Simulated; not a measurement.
# K2F2H, a composed functional: a self-consistent calculation at fixed positions

Program: an electronic-structure code (development build), plane waves with its own PAW datasets. The cell is a crystal's, with a point defect. It was generated, and needn't be a real material.

## Input

Lengths are in Å, energies in eV and positions fractional. Keys for the starting density, mixing and convergence are left out.

```yaml
crystal:
  lattice:
    - [-2.786554, 0.075881, 2.72219]
    - [2.726186, -0.018711, 2.661822]
    - [-0.094592, 5.222109, 0.05717]
  atoms:
    - { symbol: K, position: [0.994782, 0.014254, 0.006302] }
    - { symbol: K, position: [0.501107, 0.495072, 0.512461] }
    - { symbol: F, position: [0.010241, 0.986273, 0.497031] }
    - { symbol: F, position: [0.495712, 0.501523, 0.997972] }
    - { symbol: H, position: [0.491462, 0.997345, 0.232074] }
kpoints:
  mp_grid: { grid: [5, 5, 4], shift: [0.5, 0.0, 0.0] }
magnetization:
  spin_polarized: false
scf:
  occupations: { method: fermi_dirac }
  lower_state_search: "off"
hamiltonian:
  pseudopotentials: { kind: paw }
  xc: { exchange: r2scan, correlation: pbesol }
basis:
  ecutwfc: 500
```

## Result

- Free energy: -4732.5871 eV per cell, -946.5174 eV per atom (its zero depends on the PAW datasets)
- Energy extrapolated to zero smearing: -4732.5403 eV per cell
- Valence electrons: 33
- k-points at the start of the run: 51
- Spin: not polarised

Electrons near each atom are the smooth valence density's integral over a sphere (radii in Å: K 1.40, F 0.96, H 0.66). The spheres may overlap, only waves up to 11 Å⁻¹ are summed, and the values aren't ionic charges.

| Atom | Electrons |
|---|---|
| K 1 | 7.91 |
| K 2 | 7.89 |
| F 3 | 6.71 |
| F 4 | 6.70 |
| H 5 | 0.52 |

Long-wave Fourier components of the smooth valence density, as its integral over the cell times exp(-iG·r), in electrons:

| h k l | d, Å | Re | Im |
|---|---|---|---|
| 0 0 1 | 5.219 | 0.10 | -0.68 |
| 1 0 0 | 3.892 | -0.83 | -0.37 |
| 0 1 0 | 3.809 | 0.79 | -0.12 |
| 1 0 1 | 3.181 | -0.96 | 0.25 |
| 0 1 -1 | 3.090 | -0.88 | 0.74 |
| 0 1 1 | 3.063 | -0.88 | -2.21 |
| 1 0 -1 | 3.062 | -1.00 | 0.43 |
| 1 -1 0 | 2.755 | 19.3 | -0.23 |
| 1 1 0 | 2.691 | 19.0 | 0.02 |
| 0 0 2 | 2.609 | 18.4 | -0.83 |
| 1 -1 1 | 2.472 | -0.03 | 2.27 |
| 1 1 1 | 2.413 | -0.10 | 0.32 |
| 1 -1 -1 | 2.402 | -0.03 | 0.85 |
| 1 1 -1 | 2.372 | -0.02 | -0.99 |

This state isn't known to be the ground state.
